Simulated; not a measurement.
# NiO5Eu2Ru, a composed functional +U: a self-consistent calculation at fixed positions

Program: an electronic-structure code (development build), plane waves with its own PAW datasets. The cell is a stack of two films. It was generated, and needn't be a real material.

## Input

Lengths are in Å, energies in eV and positions fractional. Keys for the starting density, mixing and convergence are left out.

```yaml
crystal:
  lattice:
    - [3.499375, 0.010893, -0.036836]
    - [-0.761258, -3.293558, 0.006714]
    - [-0.118024, 0.00405, 11.076537]
  atoms:
    - { symbol: Ni, position: [0.241251, 0.59966, 0.110979], spin: 2.0 }
    - { symbol: O, position: [0.566078, 0.252404, 0.034373] }
    - { symbol: Eu, position: [0.519392, 0.163875, 0.312678], spin: 7.0 }
    - { symbol: Eu, position: [0.945397, 0.668213, 0.643074], spin: 7.0 }
    - { symbol: Ru, position: [0.473141, 0.186727, 0.874888], spin: 2.0 }
    - { symbol: O, position: [0.470467, 0.668633, 0.878477] }
    - { symbol: O, position: [0.942861, 0.167587, 0.878336] }
    - { symbol: O, position: [0.485478, 0.205685, 0.622268] }
    - { symbol: O, position: [0.995149, 0.69096, 0.342529] }
kpoints:
  mp_grid: { grid: [5, 6, 2], shift: [0.5, 0.5, 0.0] }
magnetization:
  spin_polarized: true
scf:
  occupations: { method: fermi_dirac }
hamiltonian:
  pseudopotentials: { kind: paw }
  xc: { exchange: rpw86, correlation: pbe }
  hubbard:
    projectors: all-electron-ortho-atomic
    sites:
      - { species: Eu, l: f, u_eff: 2.03 }
      - { species: Ru, l: d, u_eff: 2.9 }
basis:
  ecutwfc: 420
```

## Result

- Free energy: -32303.3834 eV per cell, -3589.2648 eV per atom (its zero depends on the PAW datasets)
- Energy extrapolated to zero smearing: -32303.2799 eV per cell
- Valence electrons: 98
- k-points at the start of the run: 30
- Spin: collinear
- Total spin moment of the cell: about 12.2 μB

Electrons near each atom are the smooth valence density's integral over a sphere (radii in Å: Ni 1.38, O 0.95, Eu 1.40, Ru 1.40). The spheres may overlap, only waves up to 11 Å⁻¹ are summed, and the values aren't ionic charges. The spin moments are the program's own, from other spheres that don't overlap.

| Atom | Electrons | Spin moment, μB |
|---|---|---|
| Ni 1 | 17.22 | -0.79 |
| O 2 | 5.69 | -0.12 |
| Eu 3 | 14.98 | 6.22 |
| Eu 4 | 15.11 | 6.14 |
| Ru 5 | 18.24 | -0.05 |
| O 6 | 6.17 | 0.00 |
| O 7 | 6.04 | -0.03 |
| O 8 | 5.74 | -0.08 |
| O 9 | 5.68 | -0.08 |

Long-wave Fourier components of the smooth valence density, as its integral over the cell times exp(-iG·r), in electrons:

| h k l | d, Å | Re | Im |
|---|---|---|---|
| 0 0 1 | 11.075 | 14.8 | 3.27 |
| 0 0 2 | 5.537 | -6.67 | 1.84 |
| 0 0 3 | 3.692 | 11.4 | 11.6 |
| 1 0 0 | 3.406 | -14.7 | -8.75 |
| 0 1 0 | 3.291 | -7.73 | -5.80 |
| 1 0 -1 | 3.275 | -3.03 | -15.2 |
| 1 0 1 | 3.237 | -21.2 | -8.81 |
| 0 1 -1 | 3.155 | -7.44 | -9.62 |
| 0 1 1 | 3.154 | -2.27 | -2.40 |
| 1 0 -2 | 2.929 | 9.15 | 12.9 |
| 1 0 2 | 2.875 | -10.6 | -17.1 |
| 0 1 -2 | 2.830 | -23.1 | -19.7 |
| 0 1 2 | 2.828 | 16.0 | 18.6 |
| 0 0 4 | 2.769 | -42.3 | -15.6 |

This state isn't known to be the ground state.
